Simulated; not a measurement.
# Sm3In3Mg3, a composed functional: a self-consistent calculation at fixed positions

Program: an electronic-structure code (development build), plane waves with its own PAW datasets. The cell is strained, with displaced atoms. It was generated, and needn't be a real material.

## Input

Lengths are in Å, energies in eV and positions fractional. Keys for the starting density, mixing and convergence are left out.

```yaml
crystal:
  lattice:
    - [3.753003, 6.505201, -0.025839]
    - [-3.721605, 6.487073, -0.086114]
    - [0.037235, -0.03993, 4.730407]
  atoms:
    - { symbol: Sm, position: [0.604814, 0.379587, 0.995069] }
    - { symbol: Sm, position: [0.429686, 0.975575, 0.000887] }
    - { symbol: Sm, position: [0.966393, 0.590719, 0.019163] }
    - { symbol: In, position: [0.042248, 0.953617, 0.023264] }
    - { symbol: Mg, position: [0.239531, 0.718549, 0.497492] }
    - { symbol: Mg, position: [0.802984, 0.958336, 0.550884] }
    - { symbol: Mg, position: [0.969406, 0.291724, 0.469087] }
    - { symbol: In, position: [0.318514, 0.324456, 0.513729] }
    - { symbol: In, position: [0.688626, 0.630529, 0.435192] }
kpoints:
  mp_grid: { grid: [3, 3, 4], shift: [0.5, 0.5, 0.5] }
magnetization:
  spin_polarized: false
scf:
  occupations: { method: gaussian, width: 0.2598 }
  lower_state_search: "off"
hamiltonian:
  pseudopotentials: { kind: paw }
  xc: { exchange: pbe, correlation: pbe }
basis:
  ecutwfc: 420
```

## Result

- Free energy: -47286.3565 eV per cell, -5254.0396 eV per atom (its zero depends on the PAW datasets)
- Energy extrapolated to zero smearing: -47285.0220 eV per cell
- Valence electrons: 117
- k-points at the start of the run: 18
- Spin: not polarised

Electrons near each atom are the smooth valence density's integral over a sphere (radii in Å: Sm 1.40, In 1.40, Mg 1.40). The spheres may overlap, only waves up to 11 Å⁻¹ are summed, and the values aren't ionic charges.

| Atom | Electrons |
|---|---|
| Sm 1 | 13.67 |
| Sm 2 | 13.68 |
| Sm 3 | 13.78 |
| In 4 | 11.65 |
| Mg 5 | 9.02 |
| Mg 6 | 8.97 |
| Mg 7 | 9.18 |
| In 8 | 11.62 |
| In 9 | 11.81 |

Long-wave Fourier components of the smooth valence density, as its integral over the cell times exp(-iG·r), in electrons:

| h k l | d, Å | Re | Im |
|---|---|---|---|
| 1 1 0 | 6.495 | -2.30 | -0.29 |
| 1 0 0 | 6.492 | 4.64 | 3.86 |
| 0 1 0 | 6.464 | -5.38 | 4.00 |
| 0 0 1 | 4.729 | 1.87 | -4.97 |
| 0 1 -1 | 3.858 | 6.10 | -2.02 |
| 1 1 -1 | 3.855 | 10.1 | -3.78 |
| 1 0 1 | 3.833 | -0.83 | -0.82 |
| 1 0 -1 | 3.813 | -4.09 | 3.99 |
| 1 1 1 | 3.793 | -4.87 | -0.85 |
| 0 1 1 | 3.777 | 11.3 | 6.83 |
| 2 1 0 | 3.755 | 9.04 | 3.62 |
| 1 2 0 | 3.739 | 5.45 | 1.34 |
| 1 -1 0 | 3.737 | 2.60 | -13.8 |
| 2 2 0 | 3.248 | 12.3 | 8.82 |

This state isn't known to be the ground state.
